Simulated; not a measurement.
# C2O2SiH5, a composed functional: a self-consistent calculation at fixed positions

Program: an electronic-structure code (development build), plane waves with its own PAW datasets. The system is an isolated atom, molecule or cluster in a periodic box.

## Input

Lengths are in Å, energies in eV and positions fractional. Keys for the starting density, mixing and convergence are left out.

```yaml
crystal:
  lattice:
    - [9.446133, 0.0, 0.0]
    - [0.0, 10.078941, 0.0]
    - [0.0, 0.0, 11.905339]
  atoms:
    - { symbol: C, position: [0.547125401, 0.476021618, 0.389612606], spin: 0.0 }
    - { symbol: O, position: [0.60796816, 0.364453298, 0.448738609], spin: 0.0 }
    - { symbol: Si, position: [0.502332727, 0.358803691, 0.563653088], spin: 1.0 }
    - { symbol: C, position: [0.468752676, 0.561424826, 0.474126749], spin: 0.0 }
    - { symbol: O, position: [0.389179541, 0.496190861, 0.55637217], spin: 0.0 }
    - { symbol: H, position: [0.475287129, 0.429025538, 0.327379775], spin: 0.0 }
    - { symbol: H, position: [0.618130433, 0.529455382, 0.342005727], spin: 0.0 }
    - { symbol: H, position: [0.587621581, 0.36846984, 0.672620225], spin: 0.0 }
    - { symbol: H, position: [0.381869567, 0.620739535, 0.418830536], spin: 0.0 }
    - { symbol: H, position: [0.535789057, 0.641196309, 0.499277831], spin: 0.0 }
kpoints:
  mp_grid: { grid: [1, 1, 1], shift: [0.0, 0.0, 0.0] }
magnetization:
  spin_polarized: true
scf:
  occupations: { method: fermi_dirac, width: 0.028 }
hamiltonian:
  pseudopotentials: { kind: paw }
  xc: { exchange: r2scan, correlation: pbe }
basis:
  ecutwfc: 500
```

## Result

- Free energy: -2357.8706 eV per cell, -235.7871 eV per atom (its zero depends on the PAW datasets)
- Energy extrapolated to zero smearing: -2357.8706 eV per cell
- Valence electrons: 29
- k-points at the start of the run: 1
- Spin: collinear
- Total spin moment of the cell: about 1.0 μB

Electrons near each atom are the smooth valence density's integral over a sphere (radii in Å: C 1.06, O 0.95, Si 1.40, H 0.66). The spheres may overlap, only waves up to 11 Å⁻¹ are summed, and the values aren't ionic charges. The spin moments are the program's own, from other spheres that don't overlap.

| Atom | Electrons | Spin moment, μB |
|---|---|---|
| C 1 | 4.83 | 0.00 |
| O 2 | 5.92 | 0.06 |
| Si 3 | 4.56 | 0.07 |
| C 4 | 4.83 | 0.00 |
| O 5 | 5.93 | 0.04 |
| H 6 | 0.88 | 0.00 |
| H 7 | 0.97 | 0.00 |
| H 8 | 0.70 | 0.07 |
| H 9 | 0.77 | 0.00 |
| H 10 | 0.93 | 0.00 |

Long-wave Fourier components of the smooth valence density, as its integral over the cell times exp(-iG·r), in electrons:

| h k l | d, Å | Re | Im |
|---|---|---|---|
| 0 0 1 | 11.905 | -24.5 | -2.69 |
| 0 1 0 | 10.079 | -22.9 | -6.05 |
| 1 0 0 | 9.446 | -23.8 | 0.85 |
| 0 1 1 | 7.692 | 19.5 | 7.27 |
| 0 1 -1 | 7.692 | 19.2 | 2.36 |
| 1 0 1 | 7.400 | 22.7 | 2.17 |
| 1 0 -1 | 7.400 | 17.4 | -2.67 |
| 1 1 0 | 6.892 | 22.4 | 5.15 |
| 1 -1 0 | 6.892 | 15.2 | -4.25 |
| 1 1 1 | 5.965 | -21.6 | -7.57 |
| 1 1 -1 | 5.965 | -16.4 | -1.43 |
| 1 -1 1 | 5.965 | -14.8 | 1.24 |
| 1 -1 -1 | 5.965 | -10.4 | 4.30 |
| 0 0 2 | 5.953 | 14.6 | 3.75 |

This state isn't known to be the ground state.
